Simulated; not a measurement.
# C4Ta8, r2SCAN: a self-consistent calculation at fixed positions

Program: an electronic-structure code (development build), plane waves with its own PAW datasets. The cell is a known structure type with other elements put in, at an estimated volume. It was generated, and needn't be a real material.

## Input

Lengths are in Å, energies in eV and positions fractional. Keys for the starting density, mixing and convergence are left out.

```yaml
crystal:
  lattice:
    - [4.7674, 0.0, 0.0]
    - [0.0, 6.066227, 0.0]
    - [0.0, 0.0, 5.24565]
  atoms:
    - { symbol: C, position: [0.0, 0.375, 0.25] }
    - { symbol: C, position: [0.5, 0.125, 0.75] }
    - { symbol: C, position: [0.0, 0.625, 0.75] }
    - { symbol: C, position: [0.5, 0.875, 0.25] }
    - { symbol: Ta, position: [0.245, 0.125, 0.083] }
    - { symbol: Ta, position: [0.255, 0.375, 0.583] }
    - { symbol: Ta, position: [0.745, 0.375, 0.917] }
    - { symbol: Ta, position: [0.755, 0.125, 0.417] }
    - { symbol: Ta, position: [0.755, 0.875, 0.917] }
    - { symbol: Ta, position: [0.745, 0.625, 0.417] }
    - { symbol: Ta, position: [0.255, 0.625, 0.083] }
    - { symbol: Ta, position: [0.245, 0.875, 0.583] }
kpoints:
  mp_grid: { grid: [4, 3, 4], shift: [0.0, 0.5, 0.0] }
magnetization:
  spin_polarized: false
scf:
  occupations: { method: fermi_dirac }
  lower_state_search: "off"
hamiltonian:
  pseudopotentials: { kind: paw }
  xc: r2scan
total_charge: -1
basis:
  ecutwfc: 500
```

## Result

- Free energy: -80547.5075 eV per cell, -6712.2923 eV per atom (its zero depends on the PAW datasets)
- Energy extrapolated to zero smearing: -80547.4481 eV per cell
- Valence electrons: 121
- k-points at the start of the run: 18
- Spin: not polarised

Electrons near each atom are the smooth valence density's integral over a sphere (radii in Å: C 1.06, Ta 1.40). The spheres may overlap, only waves up to 11 Å⁻¹ are summed, and the values aren't ionic charges.

| Atom | Electrons |
|---|---|
| C 1 | 4.41 |
| C 2 | 4.41 |
| C 3 | 4.41 |
| C 4 | 4.41 |
| Ta 5 | 11.80 |
| Ta 6 | 11.80 |
| Ta 7 | 11.80 |
| Ta 8 | 11.80 |
| Ta 9 | 11.80 |
| Ta 10 | 11.80 |
| Ta 11 | 11.80 |
| Ta 12 | 11.80 |

Long-wave Fourier components of the smooth valence density, as its integral over the cell times exp(-iG·r), in electrons:

| h k l | d, Å | Re | Im |
|---|---|---|---|
| 1 1 0 | 3.748 | -6.52 | 0.00 |
| 1 -1 0 | 3.748 | -6.52 | 0.00 |
| 1 1 1 | 3.050 | -7.47 | 0.00 |
| 1 1 -1 | 3.050 | 7.47 | 0.00 |
| 1 -1 1 | 3.050 | 7.47 | 0.00 |
| 1 -1 -1 | 3.050 | -7.47 | 0.00 |
| 0 2 0 | 3.033 | 0.14 | 0.00 |
| 0 2 1 | 2.626 | -13.8 | 0.00 |
| 0 2 -1 | 2.626 | 13.8 | 0.00 |
| 0 0 2 | 2.623 | 14.1 | 0.00 |
| 2 0 0 | 2.384 | -30.6 | 0.00 |
| 1 2 1 | 2.300 | -31.1 | 0.00 |
| 1 2 -1 | 2.300 | -31.1 | 0.00 |
| 1 -2 1 | 2.300 | 31.1 | 0.00 |

This state isn't known to be the ground state.
